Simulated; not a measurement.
# S2CuSc, a composed functional: a self-consistent calculation at fixed positions

Program: an electronic-structure code (development build), plane waves with its own PAW datasets. The cell is a crystal's, with a point defect. It was generated, and needn't be a real material.

## Input

Lengths are in Å, energies in eV and positions fractional. Keys for the starting density, mixing and convergence are left out.

```yaml
crystal:
  lattice:
    - [1.845238, 3.192135, 0.006236]
    - [-1.846721, 3.192992, 0.006305]
    - [-0.000112, 0.011827, 6.02796]
  atoms:
    - { symbol: S, position: [0.330384, 0.341687, 0.769273] }
    - { symbol: Cu, position: [0.678596, 0.652293, 0.256449] }
    - { symbol: S, position: [0.361837, 0.333883, 0.421033] }
    - { symbol: Sc, position: [0.990366, 0.021876, 0.977856] }
kpoints:
  mp_grid: { grid: [4, 4, 2], shift: [0, 0, 0] }
magnetization:
  spin_polarized: false
scf:
  occupations: { method: cold, width: 0.0155 }
hamiltonian:
  pseudopotentials: { kind: paw }
  xc:
    exchange: pbe
    correlation: pbe
    exx: [{ coeff: 0.351, omega: 1.052 }, { coeff: 0.095 }]
basis:
  ecutwfc: 420
```

## Result

The hybrid ran on the mesh above. Its free energy and density were then corrected to a 6×6×3 mesh, by adding the change that a PBE run showed between the two meshes.

- Free energy: -10567.6821 eV per cell, -2641.9205 eV per atom (its zero depends on the PAW datasets)
- Valence electrons: 42
- k-points at the start of the run: 20
- Spin: not polarised

Electrons near each atom are the smooth valence density's integral over a sphere (radii in Å: S 1.32, Cu 1.40, Sc 1.40). The spheres may overlap, only waves up to 11 Å⁻¹ are summed, and the values aren't ionic charges.

| Atom | Electrons |
|---|---|
| S 1 | 5.65 |
| Cu 2 | 18.87 |
| S 3 | 5.52 |
| Sc 4 | 9.63 |

Long-wave Fourier components of the smooth valence density, as the integral over the cell of the density times exp(-iG·r), in electrons:

| h k l | d, Å | Re | Im |
|---|---|---|---|
| 0 0 1 | 6.028 | 4.78 | -13.9 |
| 0 1 0 | 3.197 | -5.17 | 6.53 |
| 1 0 0 | 3.196 | -3.21 | 9.28 |
| 1 1 0 | 3.192 | -3.09 | -8.45 |
| 0 0 2 | 3.014 | -9.62 | 5.86 |
| 0 1 1 | 2.826 | 19.7 | 8.55 |
| 1 1 1 | 2.826 | -6.74 | 5.41 |
| 1 0 1 | 2.826 | 21.2 | 7.73 |
| 0 1 -1 | 2.822 | -5.78 | -8.08 |
| 1 0 -1 | 2.821 | -6.72 | -5.44 |
| 1 1 -1 | 2.817 | 19.9 | -8.60 |
| 1 1 2 | 2.196 | 10.3 | 10.3 |
| 0 1 2 | 2.195 | 12.3 | -10.1 |
| 1 0 2 | 2.195 | 10.0 | -10.1 |

This state isn't known to be the ground state.
